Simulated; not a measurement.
# S6SnRb2, PBE with spin-orbit coupling: a self-consistent calculation at fixed positions

Program: an electronic-structure code (development build), plane waves with its own PAW datasets. The cell is a known structure type with other elements put in, then strained and with its atoms displaced. It was generated, and needn't be a real material.

## Input

Lengths are in Å, energies in eV and positions fractional. Keys for the starting density, mixing and convergence are left out.

```yaml
crystal:
  lattice:
    - [0.026359, 5.012277, 4.776529]
    - [4.998166, -0.024159, 4.827047]
    - [5.146341, 5.21097, -0.172334]
  atoms:
    - { symbol: S, position: [0.709652, 0.31724, 0.246948] }
    - { symbol: S, position: [0.223847, 0.743383, 0.270097] }
    - { symbol: S, position: [0.280436, 0.739545, 0.769834] }
    - { symbol: S, position: [0.733675, 0.221675, 0.791743] }
    - { symbol: S, position: [0.252259, 0.234121, 0.741066] }
    - { symbol: S, position: [0.7038, 0.775924, 0.276094] }
    - { symbol: Sn, position: [0.434431, 0.505451, 0.54638] }
    - { symbol: Rb, position: [0.302632, 0.223876, 0.219408] }
    - { symbol: Rb, position: [0.690864, 0.784004, 0.755345] }
kpoints:
  mp_grid: { grid: [3, 3, 3], shift: [0.5, 0.0, 0.5] }
magnetization:
  noncollinear: true
  spin_orbit: true
scf:
  occupations: { method: fermi_dirac, width: 0.0278 }
hamiltonian:
  pseudopotentials: { kind: paw_fr }
  xc: pbe
total_charge: 2
basis:
  ecutwfc: 420
```

## Result

- Free energy: -17979.7822 eV per cell, -1997.7536 eV per atom (its zero depends on the PAW datasets)
- Energy extrapolated to zero smearing: -17979.7620 eV per cell
- Valence electrons: 66
- k-points at the start of the run: 14
- Spin: spinor wavefunctions, with every site's spin moment under 0.01 μB

Electrons near each atom are the smooth valence density's integral over a sphere (radii in Å: S 1.32, Sn 1.40, Rb 1.40). The spheres may overlap, only waves up to 11 Å⁻¹ are summed, and the values aren't ionic charges.

| Atom | Electrons |
|---|---|
| S 1 | 4.83 |
| S 2 | 4.86 |
| S 3 | 4.96 |
| S 4 | 4.77 |
| S 5 | 5.06 |
| S 6 | 4.78 |
| Sn 7 | 12.43 |
| Rb 8 | 7.45 |
| Rb 9 | 7.45 |

Long-wave Fourier components of the smooth valence density, as its integral over the cell times exp(-iG·r), in electrons:

| h k l | d, Å | Re | Im |
|---|---|---|---|
| 0 0 1 | 5.996 | -9.36 | 3.44 |
| 0 1 0 | 5.769 | -9.36 | 0.73 |
| 1 1 1 | 5.725 | -9.24 | -1.02 |
| 1 0 0 | 5.692 | -18.6 | -5.03 |
| 1 0 1 | 5.118 | 6.75 | 1.16 |
| 0 1 1 | 5.056 | 6.80 | -3.69 |
| 1 1 0 | 4.883 | 5.69 | 3.96 |
| 1 1 2 | 3.658 | 13.0 | 2.30 |
| 0 1 -1 | 3.613 | 12.6 | -1.58 |
| 1 0 -1 | 3.554 | 9.61 | 5.80 |
| 1 -1 0 | 3.538 | 10.9 | 4.06 |
| 1 2 1 | 3.472 | 13.0 | 4.08 |
| 2 1 1 | 3.458 | 10.5 | 1.89 |
| 1 0 2 | 3.145 | -6.49 | 1.78 |

A later search on this cell and these settings reached a state 19 meV per atom lower, so the state above isn't the ground state.
